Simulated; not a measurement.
# N2H4, r2SCAN: a self-consistent calculation at fixed positions

Program: an electronic-structure code (development build), plane waves with its own PAW datasets. The system is an isolated atom, molecule or cluster in a periodic box.

## Input

Lengths are in Å, energies in eV and positions fractional. Keys for the starting density, mixing and convergence are left out.

```yaml
crystal:
  lattice:
    - [13.04048, 0.0, 0.0]
    - [0.0, 13.293561, 0.0]
    - [0.0, 0.0, 12.752574]
  atoms:
    - { symbol: "N", position: [0.56397211, 0.48735953, 0.486693797] }
    - { symbol: "N", position: [0.483749423, 0.534562127, 0.443418916] }
    - { symbol: H, position: [0.575960034, 0.41596716, 0.467743239] }
    - { symbol: H, position: [0.532145431, 0.461695842, 0.566386787] }
    - { symbol: H, position: [0.45759583, 0.58403284, 0.495274837] }
    - { symbol: H, position: [0.424039966, 0.482357155, 0.433613213] }
kpoints:
  mp_grid: { grid: [1, 1, 1], shift: [0.0, 0.0, 0.0] }
magnetization:
  spin_polarized: false
scf:
  occupations: { method: fermi_dirac, width: 0.0883 }
  lower_state_search: "off"
hamiltonian:
  pseudopotentials: { kind: paw }
  xc: r2scan
basis:
  ecutwfc: 500
```

## Result

- Free energy: -832.3480 eV per cell, -138.7247 eV per atom (its zero depends on the PAW datasets)
- Energy extrapolated to zero smearing: -832.3480 eV per cell
- Valence electrons: 14
- k-points at the start of the run: 1
- Spin: not polarised

Electrons near each atom are the smooth valence density's integral over a sphere (radii in Å: N 1.02, H 0.66). The spheres may overlap, only waves up to 11 Å⁻¹ are summed, and the values aren't ionic charges.

| Atom | Electrons |
|---|---|
| N 1 | 5.58 |
| N 2 | 5.68 |
| H 3 | 1.02 |
| H 4 | 0.80 |
| H 5 | 1.02 |
| H 6 | 0.93 |

Long-wave Fourier components of the smooth valence density, as its integral over the cell times exp(-iG·r), in electrons:

| h k l | d, Å | Re | Im |
|---|---|---|---|
| 0 1 0 | 13.294 | -13.3 | 0.47 |
| 1 0 0 | 13.040 | -13.0 | 1.51 |
| 0 0 1 | 12.753 | -13.1 | -2.44 |
| 1 1 0 | 9.309 | 12.8 | -1.97 |
| 1 -1 0 | 9.309 | 11.8 | -0.94 |
| 0 1 1 | 9.203 | 12.8 | 1.92 |
| 0 1 -1 | 9.203 | 12.1 | -2.72 |
| 1 0 1 | 9.117 | 11.9 | 0.79 |
| 1 0 -1 | 9.117 | 12.3 | -3.80 |
| 1 1 1 | 7.519 | -12.2 | -0.34 |
| 1 1 -1 | 7.519 | -11.8 | 4.15 |
| 1 -1 1 | 7.519 | -10.5 | -1.12 |
| 1 -1 -1 | 7.519 | -11.6 | 3.12 |
| 0 2 0 | 6.647 | 11.4 | -0.83 |

This state isn't known to be the ground state.
